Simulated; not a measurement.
# B2Os3Lu, r2SCAN: a self-consistent calculation at fixed positions

Program: an electronic-structure code (development build), plane waves with its own PAW datasets. The cell matches entry 1510750 of the Crystallography Open Database, at 1.039 times its volume per atom.

## Input

Lengths are in Å, energies in eV and positions fractional. Keys for the starting density, mixing and convergence are left out.

```yaml
crystal:
  lattice:
    - [5.525439, 0.0, 0.0]
    - [-2.76272, 4.785172, 0.0]
    - [0.0, 0.0, 3.103565]
  atoms:
    - { symbol: B, position: [0.3333, 0.6667, 0.0] }
    - { symbol: B, position: [0.6666, 0.3333, 0.0] }
    - { symbol: Os, position: [0.5, 0.0, 0.5] }
    - { symbol: Os, position: [0.5, 0.5, 0.5] }
    - { symbol: Os, position: [0.0, 0.5, 0.5] }
    - { symbol: Lu, position: [0.0, 0.0, 0.0] }
kpoints:
  mp_grid: { grid: [4, 4, 6], shift: [0.0, 0.0, 0.5] }
magnetization:
  spin_polarized: false
scf:
  occupations: { method: fermi_dirac }
  lower_state_search: "off"
hamiltonian:
  pseudopotentials: { kind: paw }
  xc: r2scan
basis:
  ecutwfc: 500
```

## Result

- Free energy: -49251.8021 eV per cell, -8208.6337 eV per atom (its zero depends on the PAW datasets)
- Energy extrapolated to zero smearing: -49251.7384 eV per cell
- Valence electrons: 79
- k-points at the start of the run: 21
- Spin: not polarised

Electrons near each atom are the smooth valence density's integral over a sphere (radii in Å: B 1.15, Os 1.40, Lu 1.40). The spheres may overlap, only waves up to 11 Å⁻¹ are summed, and the values aren't ionic charges.

| Atom | Electrons |
|---|---|
| B 1 | 3.20 |
| B 2 | 3.20 |
| Os 3 | 15.15 |
| Os 4 | 15.15 |
| Os 5 | 15.15 |
| Lu 6 | 22.87 |

Long-wave Fourier components of the smooth valence density, as its integral over the cell times exp(-iG·r), in electrons:

| h k l | d, Å | Re | Im |
|---|---|---|---|
| 0 1 0 | 4.785 | 6.23 | 0.00 |
| 1 0 0 | 4.785 | 6.23 | 0.00 |
| 1 -1 0 | 4.785 | 6.23 | 0.00 |
| 0 0 1 | 3.104 | -7.79 | 0.00 |
| 1 1 0 | 2.763 | 10.2 | 0.00 |
| 1 -2 0 | 2.763 | 10.2 | 0.00 |
| 2 -1 0 | 2.763 | 10.2 | 0.00 |
| 0 1 1 | 2.604 | 22.3 | 0.00 |
| 0 1 -1 | 2.604 | 22.3 | 0.00 |
| 1 0 1 | 2.604 | 22.3 | 0.00 |
| 1 0 -1 | 2.604 | 22.3 | 0.00 |
| 1 -1 1 | 2.604 | 22.3 | 0.00 |
| 1 -1 -1 | 2.604 | 22.3 | 0.00 |
| 0 2 0 | 2.393 | 34.4 | 0.00 |

This state isn't known to be the ground state.
